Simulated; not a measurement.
# CaMgC2O6B, r2SCAN: a self-consistent calculation at fixed positions

Program: an electronic-structure code (development build), plane waves with its own PAW datasets. The cell is a crystal's, with a point defect. It was generated, and needn't be a real material.

## Input

Lengths are in Å, energies in eV and positions fractional. Keys for the starting density, mixing and convergence are left out.

```yaml
crystal:
  lattice:
    - [2.486925, 4.273589, 0.004056]
    - [-2.512079, 4.288112, 0.006425]
    - [-2.506323, 1.440924, 5.459173]
  atoms:
    - { symbol: Ca, position: [0.998882, 0.000657, 0.002978] }
    - { symbol: Mg, position: [0.503809, 0.999327, 0.501417] }
    - { symbol: C, position: [0.242689, 0.51966, 0.732322] }
    - { symbol: C, position: [0.756028, 0.490157, 0.269214] }
    - { symbol: O, position: [0.48224, 0.24375, 0.730054] }
    - { symbol: O, position: [0.271377, 0.768625, 0.732243] }
    - { symbol: O, position: [0.958303, 0.545722, 0.730145] }
    - { symbol: O, position: [0.511974, 0.767065, 0.266999] }
    - { symbol: O, position: [0.722389, 0.235881, 0.26518] }
    - { symbol: O, position: [0.041073, 0.450083, 0.267402] }
    - { symbol: B, position: [0.998805, 0.258157, 0.542183] }
kpoints:
  mp_grid: { grid: [4, 5, 4], shift: [0.5, 0.0, 0.5] }
magnetization:
  spin_polarized: false
scf:
  occupations: { method: gaussian, width: 0.0794 }
  lower_state_search: "off"
hamiltonian:
  pseudopotentials: { kind: paw }
  xc: r2scan
basis:
  ecutwfc: 500
```

## Result

- Free energy: -7818.1961 eV per cell, -710.7451 eV per atom (its zero depends on the PAW datasets)
- Energy extrapolated to zero smearing: -7818.1919 eV per cell
- Valence electrons: 67
- k-points at the start of the run: 40
- Spin: not polarised

Electrons near each atom are the smooth valence density's integral over a sphere (radii in Å: Ca 1.40, Mg 1.40, C 1.06, O 0.95, B 1.15). The spheres may overlap, only waves up to 11 Å⁻¹ are summed, and the values aren't ionic charges.

| Atom | Electrons |
|---|---|
| Ca 1 | 8.45 |
| Mg 2 | 9.34 |
| C 3 | 5.55 |
| C 4 | 5.79 |
| O 5 | 5.94 |
| O 6 | 5.97 |
| O 7 | 5.91 |
| O 8 | 5.99 |
| O 9 | 5.92 |
| O 10 | 6.01 |
| B 11 | 3.10 |

Long-wave Fourier components of the smooth valence density, as its integral over the cell times exp(-iG·r), in electrons:

| h k l | d, Å | Re | Im |
|---|---|---|---|
| 0 0 1 | 5.456 | -7.37 | 0.40 |
| 0 1 1 | 4.186 | -2.18 | 1.52 |
| 1 0 0 | 4.165 | -0.91 | 0.29 |
| 1 1 0 | 4.139 | -2.67 | -1.93 |
| 0 1 0 | 3.823 | 1.50 | -2.00 |
| 1 0 -1 | 3.810 | -0.40 | -0.90 |
| 1 1 1 | 3.797 | 2.50 | 1.58 |
| 0 1 2 | 2.977 | 22.7 | -1.34 |
| 1 0 1 | 2.967 | 22.7 | 0.20 |
| 1 1 -1 | 2.954 | 23.1 | 1.15 |
| 0 0 2 | 2.728 | -15.2 | -1.27 |
| 0 1 -1 | 2.608 | 1.89 | 1.21 |
| 1 0 -2 | 2.606 | 2.57 | 0.96 |
| 1 1 2 | 2.603 | 1.39 | -0.67 |

This state isn't known to be the ground state.
